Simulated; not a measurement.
# ErHf7O16, r2SCAN: a self-consistent calculation at fixed positions

Program: an electronic-structure code (development build), plane waves with its own PAW datasets. The cell is a crystal's, with a point defect. It was generated, and needn't be a real material.

## Input

Lengths are in Å, energies in eV and positions fractional. Keys for the starting density, mixing and convergence are left out.

```yaml
crystal:
  lattice:
    - [0.0, 5.09971575, 5.09971575]
    - [5.09971575, 0.0, 5.09971575]
    - [5.09971575, 5.09971575, 0.0]
  atoms:
    - { symbol: Er, position: [0.0, 0.0, 0.0], spin: 3.0 }
    - { symbol: Hf, position: [0.0, 0.0, 0.5] }
    - { symbol: Hf, position: [0.0, 0.5, 0.0] }
    - { symbol: Hf, position: [0.0, 0.5, 0.5] }
    - { symbol: Hf, position: [0.5, 0.0, 0.0] }
    - { symbol: Hf, position: [0.5, 0.0, 0.5] }
    - { symbol: Hf, position: [0.5, 0.5, 0.0] }
    - { symbol: Hf, position: [0.5, 0.5, 0.5] }
    - { symbol: O, position: [0.125, 0.125, 0.125] }
    - { symbol: O, position: [0.125, 0.125, 0.625] }
    - { symbol: O, position: [0.125, 0.625, 0.125] }
    - { symbol: O, position: [0.125, 0.625, 0.625] }
    - { symbol: O, position: [0.625, 0.125, 0.125] }
    - { symbol: O, position: [0.625, 0.125, 0.625] }
    - { symbol: O, position: [0.625, 0.625, 0.125] }
    - { symbol: O, position: [0.625, 0.625, 0.625] }
    - { symbol: O, position: [0.375, 0.375, 0.375] }
    - { symbol: O, position: [0.375, 0.375, 0.875] }
    - { symbol: O, position: [0.375, 0.875, 0.375] }
    - { symbol: O, position: [0.375, 0.875, 0.875] }
    - { symbol: O, position: [0.875, 0.375, 0.375] }
    - { symbol: O, position: [0.875, 0.375, 0.875] }
    - { symbol: O, position: [0.875, 0.875, 0.375] }
    - { symbol: O, position: [0.875, 0.875, 0.875] }
kpoints:
  mp_grid: { grid: [3, 3, 3], shift: [0.0, 0.0, 0.0] }
magnetization:
  spin_polarized: true
scf:
  occupations: { method: fermi_dirac, width: 0.0111 }
hamiltonian:
  pseudopotentials: { kind: paw }
  xc: r2scan
basis:
  ecutwfc: 500
total_charge: -1
```

## Result

- Free energy: -131358.0867 eV per cell, -5473.2536 eV per atom (its zero depends on the PAW datasets)
- Energy extrapolated to zero smearing: -131358.0867 eV per cell
- Valence electrons: 301
- k-points at the start of the run: 14 (the crystal's symmetry wasn't imposed)
- Spin: collinear

Electrons near each atom are the smooth valence density's integral over a sphere (radii in Å: Er 1.40, Hf 1.40, O 0.95). The spheres may overlap, only waves up to 11 Å⁻¹ are summed, and the values aren't ionic charges. The spin moments are the program's own, from other spheres that don't overlap.

| Atom | Electrons | Spin moment, μB |
|---|---|---|
| Er 1 | 20.38 | 2.93 |
| Hf 2 | 24.07 | 0.00 |
| Hf 3 | 24.07 | 0.00 |
| Hf 4 | 24.07 | 0.00 |
| Hf 5 | 24.07 | 0.00 |
| Hf 6 | 24.07 | 0.00 |
| Hf 7 | 24.07 | 0.00 |
| Hf 8 | 24.07 | 0.00 |
| O 9 | 5.85 | 0.00 |
| O 10 | 5.85 | 0.00 |
| O 11 | 5.85 | 0.00 |
| O 12 | 5.85 | 0.00 |
| O 13 | 5.85 | 0.00 |
| O 14 | 5.85 | 0.00 |
| O 15 | 5.85 | 0.00 |
| O 16 | 5.85 | 0.00 |
| O 17 | 5.85 | 0.00 |
| O 18 | 5.85 | 0.00 |
| O 19 | 5.85 | 0.00 |
| O 20 | 5.85 | 0.00 |
| O 21 | 5.85 | 0.00 |
| O 22 | 5.85 | 0.00 |
| O 23 | 5.85 | 0.00 |
| O 24 | 5.85 | 0.00 |

Long-wave Fourier components of the smooth valence density, as its integral over the cell times exp(-iG·r), in electrons:

| h k l | d, Å | Re | Im |
|---|---|---|---|
| 0 1 0 | 5.889 | -3.51 | 0.00 |
| 1 0 0 | 5.889 | -3.51 | 0.00 |
| 1 1 1 | 5.889 | -3.51 | 0.00 |
| 0 0 1 | 5.889 | -3.51 | 0.00 |
| 0 1 1 | 5.100 | -3.50 | 0.00 |
| 1 0 1 | 5.100 | -3.50 | 0.00 |
| 1 1 0 | 5.100 | -3.50 | 0.00 |
| 1 -1 0 | 3.606 | -3.07 | 0.00 |
| 1 2 1 | 3.606 | -3.07 | 0.00 |
| 2 1 1 | 3.606 | -3.07 | 0.00 |
| 0 1 -1 | 3.606 | -3.07 | 0.00 |
| 1 0 -1 | 3.606 | -3.07 | 0.00 |
| 1 1 2 | 3.606 | -3.07 | 0.00 |
| 0 1 2 | 3.075 | -2.94 | 0.00 |

This state isn't known to be the ground state. An open f shell has many self-consistent states, and a run often ends in a higher one.
